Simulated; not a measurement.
# Mo3, a composed functional: a self-consistent calculation at fixed positions

Program: an electronic-structure code (development build), plane waves with its own PAW datasets. The system is an isolated atom, molecule or cluster in a periodic box.

## Input

Lengths are in Å, energies in eV and positions fractional. Keys for the starting density, mixing and convergence are left out.

```yaml
crystal:
  lattice:
    - [14.532533, 0.0, 0.0]
    - [0.0, 15.03996, 0.0]
    - [0.0, 0.0, 15.687804]
  atoms:
    - { symbol: Mo, position: [0.501838509, 0.503873973, 0.502624715], spin: 2 }
    - { symbol: Mo, position: [0.406504868, 0.607210012, 0.376569308], spin: 2 }
    - { symbol: Mo, position: [0.593495132, 0.392789988, 0.623430692], spin: 2 }
kpoints:
  mp_grid: { grid: [1, 1, 1], shift: [0.0, 0.0, 0.0] }
magnetization:
  spin_polarized: true
scf:
  occupations: { method: fermi_dirac }
hamiltonian:
  pseudopotentials: { kind: paw }
  xc: { exchange: { slater: 0.12, pbe: 0.88 }, correlation: lyp }
basis:
  ecutwfc: 420
```

## Result

- Free energy: -14788.3739 eV per cell, -4929.4580 eV per atom (its zero depends on the PAW datasets)
- Energy extrapolated to zero smearing: -14788.3471 eV per cell
- Valence electrons: 42
- k-points at the start of the run: 1
- Spin: collinear
- Total spin moment of the cell: about 6.0 μB

Electrons near each atom are the smooth valence density's integral over a sphere (radii in Å: Mo 1.40). The spheres may overlap, only waves up to 11 Å⁻¹ are summed, and the values aren't ionic charges. The spin moments are the program's own, from other spheres that don't overlap.

| Atom | Electrons | Spin moment, μB |
|---|---|---|
| Mo 1 | 12.24 | -3.05 |
| Mo 2 | 12.22 | 3.55 |
| Mo 3 | 12.23 | 3.51 |

Long-wave Fourier components of the smooth valence density, as its integral over the cell times exp(-iG·r), in electrons:

| h k l | d, Å | Re | Im |
|---|---|---|---|
| 0 0 1 | 15.688 | -33.2 | 0.22 |
| 0 1 0 | 15.040 | -34.9 | 0.33 |
| 1 0 0 | 14.533 | -36.2 | 0.16 |
| 0 1 1 | 10.857 | 39.6 | -0.54 |
| 0 1 -1 | 10.857 | 16.7 | -0.10 |
| 1 0 1 | 10.661 | 18.8 | -0.37 |
| 1 0 -1 | 10.661 | 39.2 | 0.07 |
| 1 1 0 | 10.451 | 39.4 | -0.47 |
| 1 -1 0 | 10.451 | 21.4 | 0.17 |
| 1 1 1 | 8.698 | -32.7 | 0.67 |
| 1 1 -1 | 8.698 | -29.7 | 0.25 |
| 1 -1 1 | 8.698 | -1.55 | 0.05 |
| 1 -1 -1 | 8.698 | -35.6 | -0.38 |
| 0 0 2 | 7.844 | 13.3 | -0.41 |

This state isn't known to be the ground state.
